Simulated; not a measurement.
# IrPb2Na3Rh6, a composed functional: a self-consistent calculation at fixed positions

Program: an electronic-structure code (development build), plane waves with its own PAW datasets. The cell is a known structure type with other elements put in, at an estimated volume. It was generated, and needn't be a real material.

## Input

Lengths are in Å, energies in eV and positions fractional. Keys for the starting density, mixing and convergence are left out.

```yaml
crystal:
  lattice:
    - [3.075468, 5.312963, 0.0]
    - [3.075468, -5.312963, 0.0]
    - [2.108339, 0.0, -5.808372]
  atoms:
    - { symbol: Ir, position: [0.0, 0.0, 0.0] }
    - { symbol: Pb, position: [0.66744, 0.33256, 0.0] }
    - { symbol: Pb, position: [0.33256, 0.66744, 0.0] }
    - { symbol: Na, position: [0.5, 0.5, 0.5] }
    - { symbol: Na, position: [0.8322, 0.1678, 0.5] }
    - { symbol: Na, position: [0.1678, 0.8322, 0.5] }
    - { symbol: Rh, position: [0.6362, 0.9292, 0.2153] }
    - { symbol: Rh, position: [0.0708, 0.3638, 0.7847] }
    - { symbol: Rh, position: [0.3638, 0.0708, 0.7847] }
    - { symbol: Rh, position: [0.9292, 0.6362, 0.2153] }
    - { symbol: Rh, position: [0.7788, 0.7788, 0.7946] }
    - { symbol: Rh, position: [0.2212, 0.2212, 0.2054] }
kpoints:
  mp_grid: { grid: [4, 4, 3], shift: [0.5, 0.5, 0.0] }
magnetization:
  spin_polarized: false
scf:
  occupations: { method: fermi_dirac }
  lower_state_search: "off"
hamiltonian:
  pseudopotentials: { kind: paw }
  xc: { exchange: r2scan, correlation: pbe }
basis:
  ecutwfc: 500
```

## Result

- Free energy: -78723.8750 eV per cell, -6560.3229 eV per atom (its zero depends on the PAW datasets)
- Energy extrapolated to zero smearing: -78723.6957 eV per cell
- Valence electrons: 174
- k-points at the start of the run: 16
- Spin: not polarised

Electrons near each atom are the smooth valence density's integral over a sphere (radii in Å: Ir 1.40, Pb 1.40, Na 1.40, Rh 1.40). The spheres may overlap, only waves up to 11 Å⁻¹ are summed, and the values aren't ionic charges.

| Atom | Electrons |
|---|---|
| Ir 1 | 17.90 |
| Pb 2 | 12.64 |
| Pb 3 | 12.64 |
| Na 4 | 8.76 |
| Na 5 | 8.74 |
| Na 6 | 8.74 |
| Rh 7 | 16.85 |
| Rh 8 | 16.85 |
| Rh 9 | 16.85 |
| Rh 10 | 16.85 |
| Rh 11 | 16.90 |
| Rh 12 | 16.90 |

Long-wave Fourier components of the smooth valence density, as its integral over the cell times exp(-iG·r), in electrons:

| h k l | d, Å | Re | Im |
|---|---|---|---|
| 0 0 1 | 5.808 | 34.5 | 0.00 |
| 1 -1 0 | 5.313 | 16.1 | 0.00 |
| 0 1 0 | 5.079 | 15.2 | 0.00 |
| 1 0 0 | 5.079 | 15.2 | 0.00 |
| 0 1 1 | 4.560 | 11.8 | 0.00 |
| 1 0 1 | 4.560 | 11.8 | 0.00 |
| 1 -1 1 | 3.920 | 6.88 | 0.00 |
| 1 -1 -1 | 3.920 | 6.88 | 0.00 |
| 0 1 -1 | 3.357 | 0.14 | 0.00 |
| 1 0 -1 | 3.357 | 0.14 | 0.00 |
| 1 1 1 | 3.034 | 0.45 | 0.00 |
| 1 -2 0 | 3.020 | 0.72 | 0.00 |
| 2 -1 0 | 3.020 | 0.72 | 0.00 |
| 0 1 2 | 2.927 | -6.07 | 0.00 |

This state isn't known to be the ground state.
